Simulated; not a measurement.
# Ni5Yb, r2SCAN: a self-consistent calculation at fixed positions

Program: an electronic-structure code (development build), plane waves with its own PAW datasets. The cell is a known structure type with other elements put in, at an estimated volume. It was generated, and needn't be a real material.

## Input

Lengths are in Å, energies in eV and positions fractional. Keys for the starting density, mixing and convergence are left out.

```yaml
crystal:
  lattice:
    - [2.382973, 4.127426, 0.0]
    - [-2.382973, 4.127426, 0.0]
    - [0.0, 0.0, 3.836076]
  atoms:
    - { symbol: Ni, position: [0.5, 0.5, 0.5] }
    - { symbol: Ni, position: [0.5, 0.0, 0.5] }
    - { symbol: Ni, position: [0.0, 0.5, 0.5] }
    - { symbol: Yb, position: [0.0, 0.0, 0.0] }
    - { symbol: Ni, position: [0.3333, 0.3334, 0.0] }
    - { symbol: Ni, position: [0.6666, 0.6667, 0.0] }
kpoints:
  mp_grid: { grid: [4, 4, 5], shift: [0.0, 0.0, 0.0] }
magnetization:
  spin_polarized: false
scf:
  occupations: { method: fermi_dirac, width: 0.0855 }
  lower_state_search: standard
hamiltonian:
  pseudopotentials: { kind: paw }
  xc: r2scan
basis:
  ecutwfc: 500
```

## Result

- Free energy: -43033.3218 eV per cell, -7172.2203 eV per atom (its zero depends on the PAW datasets)
- Energy extrapolated to zero smearing: -43033.1589 eV per cell
- Valence electrons: 114
- k-points at the start of the run: 21
- Spin: not polarised

Electrons near each atom are the smooth valence density's integral over a sphere (radii in Å: Ni 1.38, Yb 1.40). The spheres may overlap, only waves up to 11 Å⁻¹ are summed, and the values aren't ionic charges.

| Atom | Electrons |
|---|---|
| Ni 1 | 18.01 |
| Ni 2 | 18.01 |
| Ni 3 | 18.01 |
| Yb 4 | 22.21 |
| Ni 5 | 18.03 |
| Ni 6 | 18.03 |

Long-wave Fourier components of the smooth valence density, as its integral over the cell times exp(-iG·r), in electrons:

| h k l | d, Å | Re | Im |
|---|---|---|---|
| 0 1 0 | 4.127 | -11.6 | 0.00 |
| 1 0 0 | 4.127 | -11.6 | 0.00 |
| 1 1 0 | 4.127 | -11.6 | 0.00 |
| 0 0 1 | 3.836 | 3.63 | 0.00 |
| 0 1 1 | 2.810 | 15.8 | 0.00 |
| 0 1 -1 | 2.810 | 15.8 | 0.00 |
| 1 0 1 | 2.810 | 15.8 | 0.00 |
| 1 0 -1 | 2.810 | 15.8 | 0.00 |
| 1 1 1 | 2.810 | 15.8 | 0.00 |
| 1 1 -1 | 2.810 | 15.8 | 0.00 |
| 1 -1 0 | 2.383 | 25.8 | 0.01 |
| 2 1 0 | 2.383 | 25.8 | 0.01 |
| 1 2 0 | 2.383 | 25.8 | -0.01 |
| 0 2 0 | 2.064 | 33.7 | 0.01 |

This state isn't known to be the ground state.
